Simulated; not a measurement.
# Ru6B4Ce2, r2SCAN: a self-consistent calculation at fixed positions

Program: an electronic-structure code (development build), plane waves with its own PAW datasets. The cell matches entry 1510974 of the Crystallography Open Database, at 0.964 times its volume per atom.

## Input

Lengths are in Å, energies in eV and positions fractional. Keys for the starting density, mixing and convergence are left out.

```yaml
crystal:
  lattice:
    - [5.4591256, 0.0, 2.95426898]
    - [-2.7295628, 4.72773907, 0.0]
    - [5.4591256, 0.0, -2.95426898]
  atoms:
    - { symbol: Ru, position: [0.0, 0.0, 0.5] }
    - { symbol: Ru, position: [0.5, 0.0, 0.0] }
    - { symbol: Ru, position: [0.0, 0.5, 0.5] }
    - { symbol: Ru, position: [0.5, 0.5, 0.0] }
    - { symbol: Ru, position: [0.25, 0.5, 0.75] }
    - { symbol: Ru, position: [0.75, 0.5, 0.25] }
    - { symbol: B, position: [0.16665, 0.6667, 0.16665] }
    - { symbol: B, position: [0.66665, 0.6667, 0.66665] }
    - { symbol: B, position: [0.3333, 0.3333, 0.3333] }
    - { symbol: B, position: [0.8333, 0.3333, 0.8333] }
    - { symbol: Ce, position: [0.0, 0.0, 0.0] }
    - { symbol: Ce, position: [0.5, 0.0, 0.5] }
kpoints:
  mp_grid: { grid: [4, 4, 4], shift: [0.5, 0.0, 0.5] }
magnetization:
  spin_polarized: true
scf:
  occupations: { method: cold, width: 0.1012 }
hamiltonian:
  pseudopotentials: { kind: paw }
  xc: r2scan
basis:
  ecutwfc: 500
```

## Result

- Free energy: -49156.1796 eV per cell, -4096.3483 eV per atom (its zero depends on the PAW datasets)
- Energy extrapolated to zero smearing: -49156.1787 eV per cell
- Valence electrons: 132
- k-points at the start of the run: 22
- Spin: collinear, with every site's spin moment under 0.01 μB

Electrons near each atom are the smooth valence density's integral over a sphere (radii in Å: Ru 1.40, B 1.15, Ce 1.40). The spheres may overlap, only waves up to 11 Å⁻¹ are summed, and the values aren't ionic charges.

| Atom | Electrons |
|---|---|
| Ru 1 | 15.68 |
| Ru 2 | 15.68 |
| Ru 3 | 15.68 |
| Ru 4 | 15.68 |
| Ru 5 | 15.68 |
| Ru 6 | 15.68 |
| B 7 | 3.30 |
| B 8 | 3.30 |
| B 9 | 3.30 |
| B 10 | 3.30 |
| Ce 11 | 9.52 |
| Ce 12 | 9.52 |

Long-wave Fourier components of the smooth valence density, as its integral over the cell times exp(-iG·r), in electrons:

| h k l | d, Å | Re | Im |
|---|---|---|---|
| 1 0 1 | 4.728 | -14.5 | 0.00 |
| 1 -1 1 | 4.728 | -14.4 | 0.00 |
| 0 1 0 | 4.728 | -14.4 | 0.00 |
| 1 0 -1 | 2.954 | -42.9 | 0.00 |
| 2 -1 2 | 2.730 | -5.76 | 0.00 |
| 1 1 1 | 2.730 | -5.76 | 0.00 |
| 1 -2 1 | 2.730 | -5.73 | 0.00 |
| 0 0 2 | 2.505 | 20.2 | 0.00 |
| 0 1 -2 | 2.505 | 20.2 | 0.00 |
| 2 0 0 | 2.505 | 20.2 | 0.00 |
| 2 -1 0 | 2.505 | 20.2 | 0.00 |
| 1 1 -1 | 2.505 | 20.2 | 0.00 |
| 1 -1 -1 | 2.505 | 20.2 | 0.00 |
| 2 0 2 | 2.364 | 47.8 | 0.00 |

This state isn't known to be the ground state. An open f shell has many self-consistent states, and a run often ends in a higher one.
